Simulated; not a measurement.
# ZnPtC6N6, r2SCAN: a self-consistent calculation at fixed positions

Program: an electronic-structure code (development build), plane waves with its own PAW datasets. The cell is strained, with displaced atoms. It was generated, and needn't be a real material.

## Input

Lengths are in Å, energies in eV and positions fractional. Keys for the starting density, mixing and convergence are left out.

```yaml
crystal:
  lattice:
    - [0.06836716, 5.24627107, 5.27794497]
    - [5.23959336, 0.05253722, 5.29377491]
    - [5.23789545, 5.2604031, 0.05423513]
  atoms:
    - { symbol: Zn, position: [0.50006192, 0.49786982, 0.50326546] }
    - { symbol: Pt, position: [0.99321591, 0.00691617, 0.00041083] }
    - { symbol: C, position: [0.19541271, 0.19383769, 0.80659022] }
    - { symbol: C, position: [0.80957104, 0.80750578, 0.1963927] }
    - { symbol: C, position: [0.81144158, 0.19411917, 0.18901762] }
    - { symbol: C, position: [0.187352, 0.80272487, 0.80279605] }
    - { symbol: C, position: [0.18809632, 0.81213704, 0.19140791] }
    - { symbol: C, position: [0.79808945, 0.1990848, 0.80636848] }
    - { symbol: "N", position: [0.28837279, 0.2941842, 0.71581862] }
    - { symbol: "N", position: [0.71172715, 0.70557479, 0.29300466] }
    - { symbol: "N", position: [0.70710978, 0.29171096, 0.30093228] }
    - { symbol: "N", position: [0.29476223, 0.69833854, 0.70815621] }
    - { symbol: "N", position: [0.29423528, 0.6944341, 0.29756347] }
    - { symbol: "N", position: [0.71024502, 0.29344268, 0.70093961] }
kpoints:
  mp_grid: { grid: [3, 3, 3], shift: [0.0, 0.5, 0.5] }
magnetization:
  spin_polarized: false
scf:
  occupations: { method: fermi_dirac, width: 0.0234 }
  lower_state_search: "off"
hamiltonian:
  pseudopotentials: { kind: paw }
  xc: r2scan
basis:
  ecutwfc: 500
```

## Result

- Free energy: -19672.0415 eV per cell, -1405.1458 eV per atom (its zero depends on the PAW datasets)
- Energy extrapolated to zero smearing: -19672.0415 eV per cell
- Valence electrons: 84
- k-points at the start of the run: 14
- Spin: not polarised

Electrons near each atom are the smooth valence density's integral over a sphere (radii in Å: Zn 1.40, Pt 1.40, C 1.06, N 1.02). The spheres may overlap, only waves up to 11 Å⁻¹ are summed, and the values aren't ionic charges.

| Atom | Electrons |
|---|---|
| Zn 1 | 11.34 |
| Pt 2 | 17.76 |
| C 3 | 5.27 |
| C 4 | 5.14 |
| C 5 | 5.01 |
| C 6 | 5.15 |
| C 7 | 4.87 |
| C 8 | 5.30 |
| N 9 | 5.72 |
| N 10 | 5.62 |
| N 11 | 5.52 |
| N 12 | 5.67 |
| N 13 | 5.46 |
| N 14 | 5.75 |

Long-wave Fourier components of the smooth valence density, as its integral over the cell times exp(-iG·r), in electrons:

| h k l | d, Å | Re | Im |
|---|---|---|---|
| 1 1 1 | 6.106 | 4.15 | 0.10 |
| 0 1 0 | 6.025 | 3.90 | -1.10 |
| 0 0 1 | 6.023 | 4.39 | 0.39 |
| 1 0 0 | 6.001 | 5.06 | 0.79 |
| 1 1 0 | 5.258 | 43.4 | 0.80 |
| 1 0 1 | 5.227 | 43.5 | -0.32 |
| 0 1 1 | 5.204 | 43.5 | -1.07 |
| 1 2 1 | 3.724 | 13.6 | -0.20 |
| 2 1 1 | 3.720 | 13.3 | 0.61 |
| 1 1 2 | 3.711 | 13.7 | -1.36 |
| 0 1 -1 | 3.694 | 13.6 | -0.07 |
| 1 0 -1 | 3.674 | 13.4 | 0.57 |
| 1 -1 0 | 3.664 | 13.7 | 1.18 |
| 2 2 1 | 3.188 | 2.62 | 0.06 |

This state isn't known to be the ground state.
